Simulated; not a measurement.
# S8Cu4Hg2Ge2, r2SCAN: a self-consistent calculation at fixed positions

Program: an electronic-structure code (development build), plane waves with its own PAW datasets. The cell is a known structure type with other elements put in, then strained and with its atoms displaced. It was generated, and needn't be a real material.

## Input

Lengths are in Å, energies in eV and positions fractional. Keys for the starting density, mixing and convergence are left out.

```yaml
crystal:
  lattice:
    - [7.554271, -0.023265, -0.055721]
    - [-0.019826, 6.511287, -0.080577]
    - [-0.04563, -0.07743, 6.256194]
  atoms:
    - { symbol: S, position: [0.229365, 0.344022, 0.363961] }
    - { symbol: S, position: [0.287977, 0.672802, 0.858272] }
    - { symbol: S, position: [0.770185, 0.371766, 0.361059] }
    - { symbol: S, position: [0.737077, 0.682359, 0.871341] }
    - { symbol: S, position: [0.016393, 0.191697, 0.818947] }
    - { symbol: S, position: [0.511721, 0.804019, 0.359165] }
    - { symbol: Cu, position: [0.247517, 0.331537, 0.005408] }
    - { symbol: Cu, position: [0.237864, 0.662275, 0.485901] }
    - { symbol: Cu, position: [0.765326, 0.333262, 0.027605] }
    - { symbol: Cu, position: [0.745449, 0.667634, 0.527794] }
    - { symbol: S, position: [0.999145, 0.861955, 0.393193] }
    - { symbol: S, position: [0.488273, 0.174485, 0.905917] }
    - { symbol: Hg, position: [0.984876, 0.862423, 4.9e-05] }
    - { symbol: Hg, position: [0.497119, 0.14452, 0.504918] }
    - { symbol: Ge, position: [0.99567, 0.165253, 0.464015] }
    - { symbol: Ge, position: [0.482561, 0.809052, 0.986715] }
kpoints:
  mp_grid: { grid: [3, 3, 3], shift: [0.5, 0.0, 0.0] }
magnetization:
  spin_polarized: false
scf:
  occupations: { method: fermi_dirac }
  lower_state_search: "off"
hamiltonian:
  pseudopotentials: { kind: paw }
  xc: r2scan
basis:
  ecutwfc: 500
```

## Result

- Free energy: -70036.1543 eV per cell, -4377.2596 eV per atom (its zero depends on the PAW datasets)
- Energy extrapolated to zero smearing: -70036.1533 eV per cell
- Valence electrons: 192
- k-points at the start of the run: 14
- Spin: not polarised

Electrons near each atom are the smooth valence density's integral over a sphere (radii in Å: S 1.32, Cu 1.40, Hg 1.40, Ge 1.40). The spheres may overlap, only waves up to 11 Å⁻¹ are summed, and the values aren't ionic charges.

| Atom | Electrons |
|---|---|
| S 1 | 5.57 |
| S 2 | 5.82 |
| S 3 | 5.61 |
| S 4 | 5.63 |
| S 5 | 5.53 |
| S 6 | 5.50 |
| Cu 7 | 18.87 |
| Cu 8 | 18.76 |
| Cu 9 | 18.67 |
| Cu 10 | 19.00 |
| S 11 | 5.69 |
| S 12 | 5.44 |
| Hg 13 | 18.74 |
| Hg 14 | 18.67 |
| Ge 15 | 13.64 |
| Ge 16 | 13.67 |

Long-wave Fourier components of the smooth valence density, as the integral over the cell of the density times exp(-iG·r), in electrons:

| h k l | d, Å | Re | Im |
|---|---|---|---|
| 1 0 0 | 7.553 | 2.49 | -0.06 |
| 0 1 0 | 6.510 | -3.92 | 0.60 |
| 0 0 1 | 6.254 | -0.36 | -3.09 |
| 1 -1 0 | 4.947 | 3.86 | -0.08 |
| 1 1 0 | 4.916 | -0.47 | 0.59 |
| 1 0 -1 | 4.853 | 7.46 | 4.15 |
| 1 0 1 | 4.783 | 5.73 | -4.51 |
| 0 1 -1 | 4.567 | 6.52 | -14.2 |
| 0 1 1 | 4.455 | -7.14 | -11.6 |
| 1 1 -1 | 3.919 | 7.73 | 4.04 |
| 1 -1 1 | 3.897 | 10.0 | 6.99 |
| 1 -1 -1 | 3.863 | 6.30 | -1.97 |
| 1 1 1 | 3.813 | 7.00 | -8.81 |
| 2 0 0 | 3.777 | -12.7 | 5.80 |

This state isn't known to be the ground state.
